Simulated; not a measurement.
# Ti2Se2, PBE +U: a self-consistent calculation at fixed positions

Program: an electronic-structure code (development build), plane waves with its own PAW datasets. The cell is a known structure type with other elements put in, at an estimated volume. It was generated, and needn't be a real material.

## Input

Lengths are in Å, energies in eV and positions fractional. Keys for the starting density, mixing and convergence are left out.

```yaml
crystal:
  lattice:
    - [5.45125518, 2.72562759, 2.72562759]
    - [2.72562759, 5.45125518, 2.72562759]
    - [2.72562759, 2.72562759, 5.45125518]
  atoms:
    - { symbol: Ti, position: [0.0, 0.0, 0.0], spin: 2.0 }
    - { symbol: Ti, position: [0.5, 0.5, 0.5], spin: -2.0 }
    - { symbol: Se, position: [0.25, 0.25, 0.25] }
    - { symbol: Se, position: [0.75, 0.75, 0.75] }
kpoints:
  mp_grid: { grid: [6, 6, 6], shift: [0.5, 0.5, 0.5] }
magnetization:
  spin_polarized: true
scf:
  occupations: { method: fermi_dirac, width: 0.0107 }
hamiltonian:
  pseudopotentials: { kind: paw }
  xc: pbe
  hubbard:
    projectors: all-electron-ortho-atomic
    sites: [{ species: Ti, l: d, u_eff: 2.89 }]
basis:
  ecutwfc: 420
```

## Result

- Free energy: -15937.5682 eV per cell, -3984.3921 eV per atom (its zero depends on the PAW datasets)
- Energy extrapolated to zero smearing: -15937.5682 eV per cell
- Valence electrons: 56
- k-points at the start of the run: 108 (the crystal's symmetry wasn't imposed)
- Spin: collinear
- Total spin moment of the cell: about 0.0 μB

Electrons near each atom are the smooth valence density's integral over a sphere (radii in Å: Ti 1.40, Se 1.40). The spheres may overlap, only waves up to 11 Å⁻¹ are summed, and the values aren't ionic charges. The spin moments are the program's own, from other spheres that don't overlap.

| Atom | Electrons | Spin moment, μB |
|---|---|---|
| Ti 1 | 10.67 | 1.59 |
| Ti 2 | 10.67 | -1.59 |
| Se 3 | 15.30 | 0.00 |
| Se 4 | 15.30 | 0.00 |

Long-wave Fourier components of the smooth valence density, as the integral over the cell of the density times exp(-iG·r), in electrons:

| h k l | d, Å | Re | Im |
|---|---|---|---|
| 1 0 1 | 3.147 | -7.44 | 0.00 |
| 0 1 1 | 3.147 | -7.44 | 0.00 |
| 1 1 0 | 3.147 | -7.33 | 0.00 |
| 2 2 2 | 3.147 | -7.43 | 0.00 |
| 1 1 2 | 2.726 | 33.9 | 0.00 |
| 1 2 1 | 2.726 | 34.0 | 0.00 |
| 2 1 1 | 2.726 | 34.0 | 0.00 |
| 0 1 -1 | 1.927 | 24.5 | 0.00 |
| 1 -1 0 | 1.927 | 24.1 | 0.00 |
| 1 0 -1 | 1.927 | 24.5 | 0.00 |
| 2 3 3 | 1.927 | 24.1 | 0.00 |
| 3 2 3 | 1.927 | 24.1 | 0.00 |
| 3 3 2 | 1.927 | 24.5 | 0.00 |
| 0 0 2 | 1.644 | -5.13 | 0.00 |

This state isn't known to be the ground state.
